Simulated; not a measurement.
# Ho4Se3N2, PBE: a self-consistent calculation at fixed positions

Program: an electronic-structure code (development build), plane waves with its own PAW datasets. The cell is a known structure type with other elements put in, then strained and with its atoms displaced. It was generated, and needn't be a real material.

## Input

Lengths are in Å, energies in eV and positions fractional. Keys for the starting density, mixing and convergence are left out.

```yaml
crystal:
  lattice:
    - [-0.011307, 3.865364, -0.00395]
    - [6.676602, -1.951803, 0.009237]
    - [0.01878, 1.94048, -7.725904]
  atoms:
    - { symbol: Ho, position: [0.120279, 0.874961, 0.643823] }
    - { symbol: Ho, position: [0.893068, 0.131654, 0.355907] }
    - { symbol: Se, position: [0.984911, 0.996015, 0.001705] }
    - { symbol: "N", position: [0.281039, 0.939066, 0.365737] }
    - { symbol: "N", position: [0.741351, 0.057144, 0.634691] }
    - { symbol: Se, position: [0.398534, 0.560991, 0.76407] }
    - { symbol: Se, position: [0.621176, 0.441562, 0.232187] }
    - { symbol: Ho, position: [0.284752, 0.724122, 0.156122] }
    - { symbol: Ho, position: [0.691889, 0.274691, 0.852256] }
kpoints:
  mp_grid: { grid: [5, 3, 3], shift: [0.5, 0.0, 0.5] }
magnetization:
  spin_polarized: false
scf:
  occupations: { method: fermi_dirac }
  lower_state_search: "off"
hamiltonian:
  pseudopotentials: { kind: paw }
  xc: pbe
basis:
  ecutwfc: 420
```

## Result

- Free energy: -62456.9646 eV per cell, -6939.6627 eV per atom (its zero depends on the PAW datasets)
- Energy extrapolated to zero smearing: -62455.7697 eV per cell
- Valence electrons: 142
- k-points at the start of the run: 23
- Spin: not polarised

Electrons near each atom are the smooth valence density's integral over a sphere (radii in Å: Ho 1.40, Se 1.40, N 1.02). The spheres may overlap, only waves up to 11 Å⁻¹ are summed, and the values aren't ionic charges.

| Atom | Electrons |
|---|---|
| Ho 1 | 19.12 |
| Ho 2 | 19.08 |
| Se 3 | 15.16 |
| N 4 | 4.84 |
| N 5 | 4.84 |
| Se 6 | 15.09 |
| Se 7 | 15.13 |
| Ho 8 | 19.06 |
| Ho 9 | 19.00 |

Long-wave Fourier components of the smooth valence density, as its integral over the cell times exp(-iG·r), in electrons:

| h k l | d, Å | Re | Im |
|---|---|---|---|
| 0 0 1 | 7.724 | 10.1 | -0.72 |
| 0 1 0 | 6.671 | 16.2 | 0.14 |
| 0 1 1 | 5.054 | -11.8 | 0.24 |
| 0 1 -1 | 5.043 | -13.2 | -0.80 |
| 0 0 2 | 3.862 | -30.9 | -0.32 |
| 1 -1 1 | 3.616 | 7.05 | 1.12 |
| 1 -1 0 | 3.614 | -5.71 | -1.40 |
| 1 0 1 | 3.607 | -6.61 | -0.70 |
| 1 0 0 | 3.603 | 6.63 | 0.78 |
| 0 1 2 | 3.345 | 71.8 | -1.37 |
| 0 1 -2 | 3.339 | -13.9 | -1.03 |
| 0 2 0 | 3.335 | 5.72 | 0.29 |
| 0 2 1 | 3.064 | -15.2 | 1.63 |
| 0 2 -1 | 3.060 | 4.77 | -0.36 |

This state isn't known to be the ground state.
